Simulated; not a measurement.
# ReF6Rb2, PBE: a self-consistent calculation at fixed positions

Program: an electronic-structure code (development build), plane waves with its own PAW datasets. The cell is strained, with displaced atoms. It was generated, and needn't be a real material.

## Input

Lengths are in Å, energies in eV and positions fractional. Keys for the starting density, mixing and convergence are left out.

```yaml
crystal:
  lattice:
    - [2.992043, 5.382982, -0.002275]
    - [-3.055538, 5.419641, -0.043541]
    - [0.032487, -0.020824, 4.795549]
  atoms:
    - { symbol: Re, position: [0.97187, 0.001507, 0.001065] }
    - { symbol: F, position: [0.303441, 0.857912, 0.206843] }
    - { symbol: F, position: [0.832846, 0.338314, 0.196924] }
    - { symbol: F, position: [0.83482, 0.848445, 0.217364] }
    - { symbol: F, position: [0.163553, 0.137984, 0.73937] }
    - { symbol: F, position: [0.119008, 0.704328, 0.748002] }
    - { symbol: F, position: [0.708153, 0.155744, 0.788721] }
    - { symbol: Rb, position: [0.312613, 0.351069, 0.263717] }
    - { symbol: Rb, position: [0.667719, 0.685489, 0.689681] }
kpoints:
  mp_grid: { grid: [4, 4, 4], shift: [0.5, 0.5, 0.5] }
magnetization:
  spin_polarized: false
scf:
  occupations: { method: fermi_dirac, width: 0.0284 }
  lower_state_search: "off"
hamiltonian:
  pseudopotentials: { kind: paw }
  xc: pbe
basis:
  ecutwfc: 420
```

## Result

- Free energy: -22256.2759 eV per cell, -2472.9195 eV per atom (its zero depends on the PAW datasets)
- Energy extrapolated to zero smearing: -22256.2337 eV per cell
- Valence electrons: 75
- k-points at the start of the run: 32
- Spin: not polarised

Electrons near each atom are the smooth valence density's integral over a sphere (radii in Å: Re 1.40, F 0.96, Rb 1.40). The spheres may overlap, only waves up to 11 Å⁻¹ are summed, and the values aren't ionic charges.

| Atom | Electrons |
|---|---|
| Re 1 | 14.50 |
| F 2 | 6.70 |
| F 3 | 6.70 |
| F 4 | 6.76 |
| F 5 | 6.67 |
| F 6 | 6.72 |
| F 7 | 6.86 |
| Rb 8 | 7.45 |
| Rb 9 | 7.45 |

Long-wave Fourier components of the smooth valence density, as its integral over the cell times exp(-iG·r), in electrons:

| h k l | d, Å | Re | Im |
|---|---|---|---|
| 1 1 0 | 5.401 | 13.2 | 1.44 |
| 0 1 0 | 5.303 | 15.7 | 1.39 |
| 1 0 0 | 5.250 | 16.7 | 2.97 |
| 0 0 1 | 4.795 | 14.5 | 0.01 |
| 1 1 -1 | 3.601 | 13.3 | 1.34 |
| 0 1 -1 | 3.585 | 12.1 | -4.30 |
| 1 1 1 | 3.571 | 12.5 | 2.92 |
| 1 0 1 | 3.554 | 10.2 | 5.10 |
| 0 1 1 | 3.529 | 11.0 | 0.60 |
| 1 0 -1 | 3.527 | 11.1 | 1.74 |
| 1 2 0 | 3.110 | 6.11 | -1.17 |
| 2 1 0 | 3.078 | 5.72 | 5.35 |
| 1 -1 0 | 3.023 | 6.60 | -0.51 |
| 2 2 0 | 2.700 | -12.4 | 2.23 |

This state isn't known to be the ground state.
